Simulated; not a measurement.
# Bi4Th2, a composed functional: a self-consistent calculation at fixed positions

Program: an electronic-structure code (development build), plane waves with its own PAW datasets. The cell is a known structure type with other elements put in, then strained and with its atoms displaced. It was generated, and needn't be a real material.

## Input

Lengths are in Å, energies in eV and positions fractional. Keys for the starting density, mixing and convergence are left out.

```yaml
crystal:
  lattice:
    - [4.543328, 0.019097, -0.10757]
    - [0.019097, 4.725004, -0.046503]
    - [-0.226656, -0.097984, 9.419945]
  atoms:
    - { symbol: Bi, position: [0.999589, 0.033936, 0.005612] }
    - { symbol: Bi, position: [0.494875, 0.522495, 0.002983] }
    - { symbol: Th, position: [0.96781, 0.481943, 0.268054] }
    - { symbol: Th, position: [0.500511, 0.990612, 0.71431] }
    - { symbol: Bi, position: [0.005268, 0.521019, 0.615517] }
    - { symbol: Bi, position: [0.530334, 0.980288, 0.361746] }
kpoints:
  mp_grid: { grid: [4, 4, 2], shift: [0.0, 0.0, 0.0] }
magnetization:
  spin_polarized: false
scf:
  occupations: { method: gaussian, width: 0.2627 }
  lower_state_search: "off"
hamiltonian:
  pseudopotentials: { kind: paw }
  xc:
    exchange: { pbe: { weight: 1.0, kappa: 0.457, mu: 0.1544 } }
    correlation: { pbe: { weight: 1.0, beta: 0.06 } }
basis:
  ecutwfc: 420
```

## Result

- Free energy: -75292.8222 eV per cell, -12548.8037 eV per atom (its zero depends on the PAW datasets)
- Energy extrapolated to zero smearing: -75292.7765 eV per cell
- Valence electrons: 84
- k-points at the start of the run: 20
- Spin: not polarised

Electrons near each atom are the smooth valence density's integral over a sphere (radii in Å: Bi 1.40, Th 1.40). The spheres may overlap, only waves up to 11 Å⁻¹ are summed, and the values aren't ionic charges.

| Atom | Electrons |
|---|---|
| Bi 1 | 12.88 |
| Bi 2 | 12.88 |
| Th 3 | 8.49 |
| Th 4 | 8.42 |
| Bi 5 | 12.95 |
| Bi 6 | 12.95 |

Long-wave Fourier components of the smooth valence density, as the integral over the cell of the density times exp(-iG·r), in electrons:

| h k l | d, Å | Re | Im |
|---|---|---|---|
| 0 0 1 | 9.411 | 4.83 | -2.35 |
| 0 1 0 | 4.724 | -0.15 | 1.72 |
| 0 0 2 | 4.705 | 8.44 | -2.78 |
| 1 0 0 | 4.539 | 0.11 | 2.86 |
| 0 1 -1 | 4.256 | 1.33 | -0.01 |
| 0 1 1 | 4.189 | -0.86 | -5.38 |
| 1 0 -1 | 4.167 | -3.49 | -3.95 |
| 1 0 1 | 4.014 | 2.44 | 1.23 |
| 0 1 -2 | 3.368 | -2.50 | -14.6 |
| 1 0 -2 | 3.348 | 4.37 | 13.1 |
| 0 1 2 | 3.301 | -2.06 | 13.5 |
| 1 1 0 | 3.285 | -8.76 | -2.42 |
| 1 -1 0 | 3.261 | -8.60 | 5.03 |
| 1 0 2 | 3.192 | 0.06 | -15.5 |

This state isn't known to be the ground state.
